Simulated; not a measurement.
# Mn2O4, r2SCAN: a self-consistent calculation at fixed positions

Program: an electronic-structure code (development build), plane waves with its own PAW datasets. The cell is a known structure type with other elements put in, at an estimated volume. It was generated, and needn't be a real material.

## Input

Lengths are in Å, energies in eV and positions fractional. Keys for the starting density, mixing and convergence are left out.

```yaml
crystal:
  lattice:
    - [4.43347617, 0.0, 0.0]
    - [0.0, 4.43347617, 0.0]
    - [0.0, 0.0, 2.914353]
  atoms:
    - { symbol: Mn, position: [0.0, 0.0, 0.0], spin: 3.0 }
    - { symbol: Mn, position: [0.5, 0.5, 0.5], spin: -3.0 }
    - { symbol: O, position: [0.304, 0.304, 0.0] }
    - { symbol: O, position: [0.696, 0.696, 0.0] }
    - { symbol: O, position: [0.804, 0.196, 0.5] }
    - { symbol: O, position: [0.196, 0.804, 0.5] }
kpoints:
  mp_grid: { grid: [4, 4, 6], shift: [0.0, 0.0, 0.0] }
magnetization:
  spin_polarized: true
scf:
  occupations: { method: fermi_dirac }
hamiltonian:
  pseudopotentials: { kind: paw }
  xc: r2scan
basis:
  ecutwfc: 500
```

## Result

- Free energy: -10083.8919 eV per cell, -1680.6487 eV per atom (its zero depends on the PAW datasets)
- Energy extrapolated to zero smearing: -10083.8892 eV per cell
- Valence electrons: 54
- k-points at the start of the run: 28
- Spin: collinear
- Total spin moment of the cell: about 0.0 μB

Electrons near each atom are the smooth valence density's integral over a sphere (radii in Å: Mn 1.40, O 0.95). The spheres may overlap, only waves up to 11 Å⁻¹ are summed, and the values aren't ionic charges. The spin moments are the program's own, from other spheres that don't overlap.

| Atom | Electrons | Spin moment, μB |
|---|---|---|
| Mn 1 | 15.64 | 2.46 |
| Mn 2 | 15.64 | -2.46 |
| O 3 | 5.75 | -0.04 |
| O 4 | 5.75 | -0.04 |
| O 5 | 5.75 | 0.04 |
| O 6 | 5.75 | 0.04 |

Long-wave Fourier components of the smooth valence density, as its integral over the cell times exp(-iG·r), in electrons:

| h k l | d, Å | Re | Im |
|---|---|---|---|
| 1 1 0 | 3.135 | 22.7 | 0.00 |
| 1 -1 0 | 3.135 | 22.7 | 0.00 |
| 0 1 1 | 2.435 | 12.6 | 0.00 |
| 0 1 -1 | 2.435 | 12.6 | 0.00 |
| 1 0 1 | 2.435 | 12.6 | 0.00 |
| 1 0 -1 | 2.435 | 12.6 | 0.00 |
| 0 2 0 | 2.217 | 5.74 | 0.00 |
| 2 0 0 | 2.217 | 5.74 | 0.00 |
| 1 1 1 | 2.135 | -11.7 | 0.00 |
| 1 1 -1 | 2.135 | -11.7 | 0.00 |
| 1 -1 1 | 2.135 | 11.7 | 0.00 |
| 1 -1 -1 | 2.135 | 11.7 | 0.00 |
| 1 2 0 | 1.983 | 7.11 | 0.00 |
| 1 -2 0 | 1.983 | -7.11 | 0.00 |

This state isn't known to be the ground state.
